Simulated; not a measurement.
# TiS2Li, B3LYP5: a self-consistent calculation at fixed positions

Program: an electronic-structure code (development build), plane waves with its own PAW datasets. The cell is strained, with displaced atoms. It was generated, and needn't be a real material.

## Input

Lengths are in Å, energies in eV and positions fractional. Keys for the starting density, mixing and convergence are left out.

```yaml
crystal:
  lattice:
    - [3.403189, -0.001511, -0.002557]
    - [-1.702903, 2.950149, -0.001212]
    - [-0.004276, -0.00481, 5.69657]
  atoms:
    - { symbol: Ti, position: [0.952702, 0.936798, 0.013713], spin: 1.0 }
    - { symbol: S, position: [0.269292, 0.559842, 0.28468] }
    - { symbol: S, position: [0.606841, 0.249506, 0.752106] }
    - { symbol: Li, position: [0.0002, 0.024528, 0.468076] }
kpoints:
  mp_grid: { grid: [4, 4, 2], shift: [0, 0, 0] }
magnetization:
  spin_polarized: true
scf:
  occupations: { method: cold, width: 0.2904 }
hamiltonian:
  pseudopotentials: { kind: paw }
  xc: b3lyp5
basis:
  ecutwfc: 420
```

## Result

- Free energy: -4523.0256 eV per cell, -1130.7564 eV per atom (its zero depends on the PAW datasets)
- Energy extrapolated to zero smearing: -4523.0256 eV per cell
- Valence electrons: 27
- k-points at the start of the run: 20
- Spin: collinear
- Total spin moment of the cell: about 1.0 μB

Electrons near each atom are the smooth valence density's integral over a sphere (radii in Å: Ti 1.40, S 1.32, Li 1.40). The spheres may overlap, only waves up to 11 Å⁻¹ are summed, and the values aren't ionic charges. The spin moments are the program's own, from other spheres that don't overlap.

| Atom | Electrons | Spin moment, μB |
|---|---|---|
| Ti 1 | 11.00 | 0.74 |
| S 2 | 5.65 | 0.00 |
| S 3 | 5.54 | 0.00 |
| Li 4 | 3.78 | 0.00 |

Long-wave Fourier components of the smooth valence density, as its integral over the cell times exp(-iG·r), in electrons:

| h k l | d, Å | Re | Im |
|---|---|---|---|
| 0 0 1 | 5.697 | 6.63 | -1.26 |
| 0 1 0 | 2.949 | 6.04 | 0.79 |
| 1 -1 0 | 2.949 | 6.72 | 0.10 |
| 1 0 0 | 2.947 | 6.40 | 1.09 |
| 0 0 2 | 2.848 | 3.70 | 0.71 |
| 0 1 -1 | 2.621 | 1.74 | 1.52 |
| 1 0 -1 | 2.619 | 7.62 | 4.66 |
| 1 -1 -1 | 2.619 | 1.22 | 0.33 |
| 1 -1 1 | 2.618 | 8.40 | -3.09 |
| 0 1 1 | 2.617 | 7.62 | 3.62 |
| 1 0 1 | 2.615 | 1.33 | 0.09 |
| 0 1 -2 | 2.051 | 6.25 | 2.80 |
| 1 0 -2 | 2.050 | 6.25 | 1.99 |
| 1 -1 -2 | 2.049 | 7.43 | -0.02 |

This state isn't known to be the ground state. A hybrid can settle in a wrong state on a partly filled d or f shell, so these values are doubtful.
